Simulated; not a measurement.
# S7KP2InH, PBE: a self-consistent calculation at fixed positions

Program: an electronic-structure code (development build), plane waves with its own PAW datasets. The cell is a crystal's, with a point defect. It was generated, and needn't be a real material. It carries a charge of +2 e.

## Input

Lengths are in Å, energies in eV and positions fractional. Keys for the starting density, mixing and convergence are left out.

```yaml
crystal:
  lattice:
    - [4.538439, 4.967828, -0.034457]
    - [4.543022, -4.971851, -0.038138]
    - [1.066384, -0.002753, -6.311929]
  atoms:
    - { symbol: S, position: [0.699075, 0.635468, 0.302698] }
    - { symbol: S, position: [0.364347, 0.298855, 0.708827] }
    - { symbol: S, position: [0.885955, 0.505213, 0.824365] }
    - { symbol: S, position: [0.475737, 0.108028, 0.203252] }
    - { symbol: K, position: [0.905052, 0.073623, 0.501513] }
    - { symbol: P, position: [0.957514, 0.623762, 0.083359] }
    - { symbol: P, position: [0.375531, 0.037534, 0.893042] }
    - { symbol: In, position: [0.492219, 0.500243, 0.00464] }
    - { symbol: S, position: [0.046929, 0.978019, 0.964648] }
    - { symbol: S, position: [0.176183, 0.53135, 0.252272] }
    - { symbol: S, position: [0.462387, 0.824372, 0.756889] }
    - { symbol: H, position: [0.234299, 0.775088, 0.485707] }
kpoints:
  mp_grid: { grid: [3, 3, 3], shift: [0.0, 0.0, 0.0] }
magnetization:
  spin_polarized: false
scf:
  occupations: { method: tetrahedron }
hamiltonian:
  pseudopotentials: { kind: paw }
  xc: pbe
total_charge: 2
basis:
  ecutwfc: 420
```

## Result

- Free energy: -14987.1630 eV per cell, -1248.9302 eV per atom (its zero depends on the PAW datasets)
- Valence electrons: 73
- k-points at the start of the run: 14
- Spin: not polarised

Electrons near each atom are the smooth valence density's integral over a sphere (radii in Å: S 1.32, K 1.40, P 1.39, In 1.40, H 0.66). The spheres may overlap, only waves up to 11 Å⁻¹ are summed, and the values aren't ionic charges.

| Atom | Electrons |
|---|---|
| S 1 | 5.19 |
| S 2 | 5.32 |
| S 3 | 5.29 |
| S 4 | 5.03 |
| K 5 | 7.77 |
| P 6 | 5.16 |
| P 7 | 5.47 |
| In 8 | 11.30 |
| S 9 | 5.16 |
| S 10 | 5.31 |
| S 11 | 5.54 |
| H 12 | 0.36 |

Long-wave Fourier components of the smooth valence density, as the integral over the cell of the density times exp(-iG·r), in electrons:

| h k l | d, Å | Re | Im |
|---|---|---|---|
| 0 1 0 | 6.651 | -6.81 | 1.37 |
| 1 0 0 | 6.645 | -7.66 | -2.35 |
| 0 0 1 | 6.303 | 14.8 | 0.99 |
| 1 -1 0 | 4.970 | 9.85 | -4.02 |
| 0 1 1 | 4.905 | -8.46 | 8.57 |
| 1 0 1 | 4.900 | -6.70 | -7.52 |
| 1 1 0 | 4.471 | 2.87 | -0.10 |
| 1 0 -1 | 4.304 | -12.1 | -2.94 |
| 0 1 -1 | 4.304 | -13.4 | -0.99 |
| 1 1 1 | 3.990 | 7.61 | -0.63 |
| 1 -1 -1 | 3.904 | 3.44 | -11.0 |
| 1 -1 1 | 3.901 | 4.21 | -10.5 |
| 1 1 -1 | 3.379 | -3.93 | -1.83 |
| 0 2 0 | 3.325 | 17.2 | -9.30 |

This state isn't known to be the ground state.
